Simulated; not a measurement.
# Sb8Si4, PBE: a self-consistent calculation at fixed positions

Program: an electronic-structure code (development build), plane waves with its own PAW datasets. The cell is a crystal's, with a point defect. It was generated, and needn't be a real material.

## Input

Lengths are in Å, energies in eV and positions fractional. Keys for the starting density, mixing and convergence are left out.

```yaml
crystal:
  lattice:
    - [6.440059, 0.065715, 0.084024]
    - [0.065715, 6.550275, 0.042454]
    - [0.084024, 0.042454, 6.520165]
  atoms:
    - { symbol: Sb, position: [0.967952, 0.002232, 0.999142] }
    - { symbol: Si, position: [0.496397, 0.966914, 0.511905] }
    - { symbol: Si, position: [0.495173, 0.506146, 0.988605] }
    - { symbol: Si, position: [0.001924, 0.499764, 0.500528] }
    - { symbol: Sb, position: [0.40332, 0.402477, 0.361929] }
    - { symbol: Si, position: [0.098768, 0.636435, 0.88056] }
    - { symbol: Sb, position: [0.89337, 0.11299, 0.639893] }
    - { symbol: Sb, position: [0.59443, 0.872145, 0.09221] }
    - { symbol: Sb, position: [0.580472, 0.609719, 0.621535] }
    - { symbol: Sb, position: [0.8667, 0.402347, 0.15482] }
    - { symbol: Sb, position: [0.115521, 0.892914, 0.381464] }
    - { symbol: Sb, position: [0.414351, 0.114955, 0.878487] }
kpoints:
  mp_grid: { grid: [3, 3, 3], shift: [0.5, 0.5, 0.5] }
magnetization:
  spin_polarized: false
scf:
  occupations: { method: fermi_dirac, width: 0.017 }
  lower_state_search: "off"
hamiltonian:
  pseudopotentials: { kind: paw }
  xc: pbe
basis:
  ecutwfc: 420
```

## Result

- Free energy: -54410.7136 eV per cell, -4534.2261 eV per atom (its zero depends on the PAW datasets)
- Energy extrapolated to zero smearing: -54410.7114 eV per cell
- Valence electrons: 136
- k-points at the start of the run: 14
- Spin: not polarised

Electrons near each atom are the smooth valence density's integral over a sphere (radii in Å: Sb 1.40, Si 1.40). The spheres may overlap, only waves up to 11 Å⁻¹ are summed, and the values aren't ionic charges.

| Atom | Electrons |
|---|---|
| Sb 1 | 13.44 |
| Si 2 | 3.32 |
| Si 3 | 3.46 |
| Si 4 | 3.24 |
| Sb 5 | 13.30 |
| Si 6 | 3.06 |
| Sb 7 | 13.36 |
| Sb 8 | 13.49 |
| Sb 9 | 13.40 |
| Sb 10 | 13.22 |
| Sb 11 | 13.27 |
| Sb 12 | 13.39 |

Long-wave Fourier components of the smooth valence density, as its integral over the cell times exp(-iG·r), in electrons:

| h k l | d, Å | Re | Im |
|---|---|---|---|
| 0 1 0 | 6.549 | 15.5 | -3.50 |
| 0 0 1 | 6.518 | 4.13 | -6.06 |
| 1 0 0 | 6.438 | -3.25 | 9.25 |
| 0 1 1 | 4.649 | 19.9 | 7.09 |
| 1 0 1 | 4.640 | -3.19 | 2.96 |
| 1 1 0 | 4.637 | 16.2 | -8.86 |
| 0 1 -1 | 4.591 | 12.5 | -13.2 |
| 1 -1 0 | 4.546 | 17.1 | 2.33 |
| 1 0 -1 | 4.522 | 4.82 | 14.2 |
| 1 1 1 | 3.829 | -18.9 | -1.02 |
| 1 -1 1 | 3.745 | -17.5 | 7.04 |
| 1 1 -1 | 3.731 | -22.6 | -1.72 |
| 1 -1 -1 | 3.712 | -6.73 | -4.01 |
| 0 2 0 | 3.274 | 25.8 | 7.34 |

This state isn't known to be the ground state.
